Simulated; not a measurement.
# Sb2K4Ir4, a composed functional: a self-consistent calculation at fixed positions

Program: an electronic-structure code (development build), plane waves with its own PAW datasets. The cell is a known structure type with other elements put in, at an estimated volume. It was generated, and needn't be a real material.

## Input

Lengths are in Å, energies in eV and positions fractional. Keys for the starting density, mixing and convergence are left out.

```yaml
crystal:
  lattice:
    - [4.110637, 0.0, 0.0]
    - [-2.055318, 3.559919, 0.0]
    - [0.0, 0.0, 16.465718]
  atoms:
    - { symbol: Sb, position: [0.3333, 0.6667, 0.25] }
    - { symbol: Sb, position: [0.6666, 0.3333, 0.75] }
    - { symbol: K, position: [0.3333, 0.6667, 0.58729] }
    - { symbol: K, position: [0.6666, 0.3333, 0.08729] }
    - { symbol: K, position: [0.3333, 0.6667, 0.91271] }
    - { symbol: K, position: [0.6667, 0.3334, 0.41271] }
    - { symbol: Ir, position: [0.0, 0.0, 0.1658] }
    - { symbol: Ir, position: [0.0, 0.0, 0.6658] }
    - { symbol: Ir, position: [0.0, 0.0, 0.3342] }
    - { symbol: Ir, position: [0.0, 0.0, 0.8342] }
kpoints:
  mp_grid: { grid: [5, 5, 2], shift: [0.0, 0.0, 0.0] }
magnetization:
  spin_polarized: false
scf:
  occupations: { method: fermi_dirac }
  lower_state_search: "off"
hamiltonian:
  pseudopotentials: { kind: paw }
  xc: { exchange: { pbe: 0.42, slater: 0.58 }, correlation: lyp }
basis:
  ecutwfc: 420
```

## Result

- Free energy: -65571.2871 eV per cell, -6557.1287 eV per atom (its zero depends on the PAW datasets)
- Energy extrapolated to zero smearing: -65571.1955 eV per cell
- Valence electrons: 134
- k-points at the start of the run: 26
- Spin: not polarised

Electrons near each atom are the smooth valence density's integral over a sphere (radii in Å: Sb 1.40, K 1.40, Ir 1.40). The spheres may overlap, only waves up to 11 Å⁻¹ are summed, and the values aren't ionic charges.

| Atom | Electrons |
|---|---|
| Sb 1 | 13.19 |
| Sb 2 | 13.19 |
| K 3 | 8.12 |
| K 4 | 8.12 |
| K 5 | 8.12 |
| K 6 | 8.12 |
| Ir 7 | 16.02 |
| Ir 8 | 16.02 |
| Ir 9 | 16.02 |
| Ir 10 | 16.02 |

Long-wave Fourier components of the smooth valence density, as its integral over the cell times exp(-iG·r), in electrons:

| h k l | d, Å | Re | Im |
|---|---|---|---|
| 0 0 2 | 8.233 | -43.7 | 0.00 |
| 0 0 4 | 4.116 | -19.6 | 0.00 |
| 0 1 0 | 3.560 | 24.9 | 0.00 |
| 1 0 0 | 3.560 | 24.9 | -0.01 |
| 1 -1 0 | 3.560 | 24.9 | -0.01 |
| 0 1 1 | 3.479 | 6.90 | 0.00 |
| 0 1 -1 | 3.479 | -6.89 | 0.00 |
| 1 0 1 | 3.479 | -6.89 | -0.01 |
| 1 0 -1 | 3.479 | 6.89 | 0.00 |
| 1 -1 1 | 3.479 | 6.89 | 0.00 |
| 1 -1 -1 | 3.479 | -6.89 | 0.00 |
| 0 1 2 | 3.268 | -16.7 | 0.00 |
| 0 1 -2 | 3.268 | -16.7 | 0.00 |
| 1 0 2 | 3.268 | -16.7 | 0.00 |

This state isn't known to be the ground state.
